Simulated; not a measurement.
# K4O8Pr4, PBE: a self-consistent calculation at fixed positions

Program: an electronic-structure code (development build), plane waves with its own PAW datasets. The cell is disordered. It was generated, and needn't be a real material.

## Input

Lengths are in Å, energies in eV and positions fractional. Keys for the starting density, mixing and convergence are left out.

```yaml
crystal:
  lattice:
    - [6.825362, -0.321738, 0.210783]
    - [0.791404, 6.719918, 0.25951]
    - [0.957803, 0.497773, 6.325208]
  atoms:
    - { symbol: K, position: [0.591869, 0.485983, 0.710771] }
    - { symbol: K, position: [0.037882, 0.396563, 0.49202] }
    - { symbol: K, position: [0.665728, 0.60627, 0.207763] }
    - { symbol: K, position: [0.286697, 0.955039, 0.428182] }
    - { symbol: O, position: [0.560449, 0.989198, 0.611442] }
    - { symbol: O, position: [0.268445, 0.635623, 0.653612] }
    - { symbol: O, position: [0.617171, 0.951964, 0.864443] }
    - { symbol: O, position: [0.531264, 0.305241, 0.428797] }
    - { symbol: O, position: [0.922821, 0.365823, 0.872825] }
    - { symbol: O, position: [0.042968, 0.053371, 0.94682] }
    - { symbol: O, position: [0.683556, 0.801016, 0.49894] }
    - { symbol: O, position: [0.790676, 0.108385, 0.754941] }
    - { symbol: Pr, position: [0.926722, 0.767087, 0.761241] }
    - { symbol: Pr, position: [0.715124, 0.142566, 0.134446] }
    - { symbol: Pr, position: [0.30443, 0.793602, 0.978092] }
    - { symbol: Pr, position: [0.245091, 0.293015, 0.038754] }
kpoints:
  mp_grid: { grid: [3, 3, 3], shift: [0.5, 0.0, 0.0] }
magnetization:
  spin_polarized: false
scf:
  occupations: { method: fermi_dirac }
  lower_state_search: "off"
hamiltonian:
  pseudopotentials: { kind: paw }
  xc: pbe
basis:
  ecutwfc: 420
```

## Result

- Free energy: -38419.1489 eV per cell, -2401.1968 eV per atom (its zero depends on the PAW datasets)
- Energy extrapolated to zero smearing: -38418.2876 eV per cell
- Valence electrons: 136
- k-points at the start of the run: 14
- Spin: not polarised

Electrons near each atom are the smooth valence density's integral over a sphere (radii in Å: K 1.40, O 0.95, Pr 1.40). The spheres may overlap, only waves up to 11 Å⁻¹ are summed, and the values aren't ionic charges.

| Atom | Electrons |
|---|---|
| K 1 | 8.09 |
| K 2 | 7.95 |
| K 3 | 8.01 |
| K 4 | 8.03 |
| O 5 | 5.46 |
| O 6 | 5.56 |
| O 7 | 5.60 |
| O 8 | 5.50 |
| O 9 | 5.55 |
| O 10 | 5.57 |
| O 11 | 5.53 |
| O 12 | 5.52 |
| Pr 13 | 10.52 |
| Pr 14 | 10.48 |
| Pr 15 | 10.59 |
| Pr 16 | 10.53 |

Long-wave Fourier components of the smooth valence density, as its integral over the cell times exp(-iG·r), in electrons:

| h k l | d, Å | Re | Im |
|---|---|---|---|
| 1 0 0 | 6.722 | -6.77 | 9.14 |
| 0 1 0 | 6.704 | 8.28 | 0.43 |
| 0 0 1 | 6.270 | 8.57 | 19.5 |
| 1 0 1 | 5.026 | 4.06 | 5.28 |
| 0 1 1 | 4.886 | -4.92 | -4.96 |
| 1 1 0 | 4.868 | 0.08 | -1.16 |
| 1 -1 0 | 4.634 | -7.89 | 8.50 |
| 0 1 -1 | 4.324 | 18.4 | -8.51 |
| 1 1 1 | 4.309 | 0.84 | 1.34 |
| 1 0 -1 | 4.242 | 13.8 | -12.4 |
| 1 -1 1 | 3.784 | -4.58 | 1.58 |
| 1 -1 -1 | 3.671 | 10.1 | 11.5 |
| 1 1 -1 | 3.504 | 17.2 | -5.75 |
| 2 0 0 | 3.361 | -10.7 | -12.0 |

This state isn't known to be the ground state.
